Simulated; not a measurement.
# Se8Rh3, r2SCAN: a self-consistent calculation at fixed positions

Program: an electronic-structure code (development build), plane waves with its own PAW datasets. The cell matches entry 8104251 of the Crystallography Open Database, at 1.021 times its volume per atom.

## Input

Lengths are in Å, energies in eV and positions fractional. Keys for the starting density, mixing and convergence are left out.

```yaml
crystal:
  lattice:
    - [4.30232307, 2.48395159, 3.42299639]
    - [-4.30232307, 2.48395159, 3.42299639]
    - [0.0, -4.96789312, 3.42299639]
  atoms:
    - { symbol: Se, position: [0.8877, 0.1167, 0.6204] }
    - { symbol: Se, position: [0.6204, 0.8877, 0.1167] }
    - { symbol: Se, position: [0.1167, 0.6204, 0.8877] }
    - { symbol: Se, position: [0.1123, 0.8833, 0.3796] }
    - { symbol: Se, position: [0.3796, 0.1123, 0.8833] }
    - { symbol: Se, position: [0.8833, 0.3796, 0.1123] }
    - { symbol: Rh, position: [0.5, 0.5, 0.0] }
    - { symbol: Rh, position: [0.0, 0.5, 0.5] }
    - { symbol: Rh, position: [0.5, 0.0, 0.5] }
    - { symbol: Se, position: [0.3816, 0.3816, 0.3816] }
    - { symbol: Se, position: [0.6184, 0.6184, 0.6184] }
kpoints:
  mp_grid: { grid: [3, 3, 3], shift: [0.5, 0.5, 0.5] }
magnetization:
  spin_polarized: false
scf:
  occupations: { method: fermi_dirac }
  lower_state_search: "off"
hamiltonian:
  pseudopotentials: { kind: paw }
  xc: r2scan
basis:
  ecutwfc: 500
```

## Result

- Free energy: -63075.8232 eV per cell, -5734.1657 eV per atom (its zero depends on the PAW datasets)
- Energy extrapolated to zero smearing: -63075.7614 eV per cell
- Valence electrons: 179
- k-points at the start of the run: 6
- Spin: not polarised

Electrons near each atom are the smooth valence density's integral over a sphere (radii in Å: Se 1.40, Rh 1.40). The spheres may overlap, only waves up to 11 Å⁻¹ are summed, and the values aren't ionic charges.

| Atom | Electrons |
|---|---|
| Se 1 | 15.03 |
| Se 2 | 15.03 |
| Se 3 | 15.03 |
| Se 4 | 15.03 |
| Se 5 | 15.03 |
| Se 6 | 15.03 |
| Rh 7 | 16.40 |
| Rh 8 | 16.40 |
| Rh 9 | 16.40 |
| Se 10 | 15.11 |
| Se 11 | 15.11 |

Long-wave Fourier components of the smooth valence density, as its integral over the cell times exp(-iG·r), in electrons:

| h k l | d, Å | Re | Im |
|---|---|---|---|
| 0 0 1 | 6.031 | -13.7 | 0.00 |
| 0 1 0 | 6.031 | -13.7 | 0.00 |
| 1 0 0 | 6.031 | -13.7 | 0.00 |
| 0 1 -1 | 4.302 | -12.8 | 0.00 |
| 1 0 -1 | 4.302 | -12.8 | 0.00 |
| 1 -1 0 | 4.302 | -12.8 | 0.00 |
| 0 1 1 | 4.228 | -13.1 | 0.00 |
| 1 0 1 | 4.228 | -13.1 | 0.00 |
| 1 1 0 | 4.228 | -13.1 | 0.00 |
| 1 1 -1 | 3.502 | -3.46 | 0.00 |
| 1 -1 1 | 3.502 | -3.46 | 0.00 |
| 1 -1 -1 | 3.502 | -3.46 | 0.00 |
| 1 1 1 | 3.423 | 0.17 | 0.00 |
| 0 0 2 | 3.016 | 41.1 | 0.00 |

This state isn't known to be the ground state.
